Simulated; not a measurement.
# B2O6Li2Cd2, r2SCAN: a self-consistent calculation at fixed positions

Program: an electronic-structure code (development build), plane waves with its own PAW datasets. The cell is strained, with displaced atoms. It was generated, and needn't be a real material.

## Input

Lengths are in Å, energies in eV and positions fractional. Keys for the starting density, mixing and convergence are left out.

```yaml
crystal:
  lattice:
    - [1.943673, 3.980598, 2.59457]
    - [5.98178, 0.00461, -0.00741]
    - [-0.025831, 0.128664, -5.195024]
  atoms:
    - { symbol: B, position: [0.181102, 0.691655, 0.936102] }
    - { symbol: B, position: [0.828292, 0.280174, 0.074664] }
    - { symbol: O, position: [0.364293, 0.835657, 0.842429] }
    - { symbol: O, position: [0.646637, 0.160032, 0.133338] }
    - { symbol: O, position: [0.246598, 0.684924, 0.196624] }
    - { symbol: O, position: [0.731242, 0.289568, 0.777192] }
    - { symbol: Li, position: [0.410708, 0.345895, 0.346506] }
    - { symbol: Li, position: [0.584418, 0.648453, 0.666209] }
    - { symbol: Cd, position: [0.108836, 0.277227, 0.716438] }
    - { symbol: Cd, position: [0.827926, 0.755348, 0.240405] }
    - { symbol: O, position: [0.106375, 0.299408, 0.334638] }
    - { symbol: O, position: [0.973462, 0.682935, 0.718557] }
kpoints:
  mp_grid: { grid: [5, 4, 4], shift: [0.5, 0.5, 0.0] }
magnetization:
  spin_polarized: false
scf:
  occupations: { method: fermi_dirac }
  lower_state_search: "off"
hamiltonian:
  pseudopotentials: { kind: paw }
  xc: r2scan
basis:
  ecutwfc: 500
```

## Result

- Free energy: -20676.2495 eV per cell, -1723.0208 eV per atom (its zero depends on the PAW datasets)
- Energy extrapolated to zero smearing: -20676.2495 eV per cell
- Valence electrons: 88
- k-points at the start of the run: 40
- Spin: not polarised

Electrons near each atom are the smooth valence density's integral over a sphere (radii in Å: B 1.15, O 0.95, Li 1.40, Cd 1.40). The spheres may overlap, only waves up to 11 Å⁻¹ are summed, and the values aren't ionic charges.

| Atom | Electrons |
|---|---|
| B 1 | 6.61 |
| B 2 | 4.62 |
| O 3 | 5.72 |
| O 4 | 5.80 |
| O 5 | 6.08 |
| O 6 | 5.92 |
| Li 7 | 4.61 |
| Li 8 | 3.79 |
| Cd 9 | 19.00 |
| Cd 10 | 18.86 |
| O 11 | 5.91 |
| O 12 | 6.18 |

Long-wave Fourier components of the smooth valence density, as its integral over the cell times exp(-iG·r), in electrons:

| h k l | d, Å | Re | Im |
|---|---|---|---|
| 0 1 0 | 5.396 | -7.99 | -0.30 |
| 0 0 1 | 4.421 | 3.96 | 1.05 |
| 1 0 -1 | 4.322 | -22.1 | -0.46 |
| 1 1 0 | 4.227 | -16.7 | 0.58 |
| 1 0 0 | 4.042 | 19.4 | 1.57 |
| 0 1 1 | 3.871 | 24.3 | 2.98 |
| 1 1 -1 | 3.861 | -13.3 | 0.92 |
| 0 1 -1 | 3.096 | -13.2 | 8.24 |
| 1 -1 -1 | 3.033 | -4.68 | 5.30 |
| 1 2 0 | 2.894 | -12.5 | -0.78 |
| 1 -1 0 | 2.720 | 2.79 | 5.94 |
| 0 2 0 | 2.698 | -43.7 | 2.74 |
| 1 1 1 | 2.607 | 27.3 | 6.20 |
| 1 0 -2 | 2.598 | -21.6 | 0.64 |

This state isn't known to be the ground state.
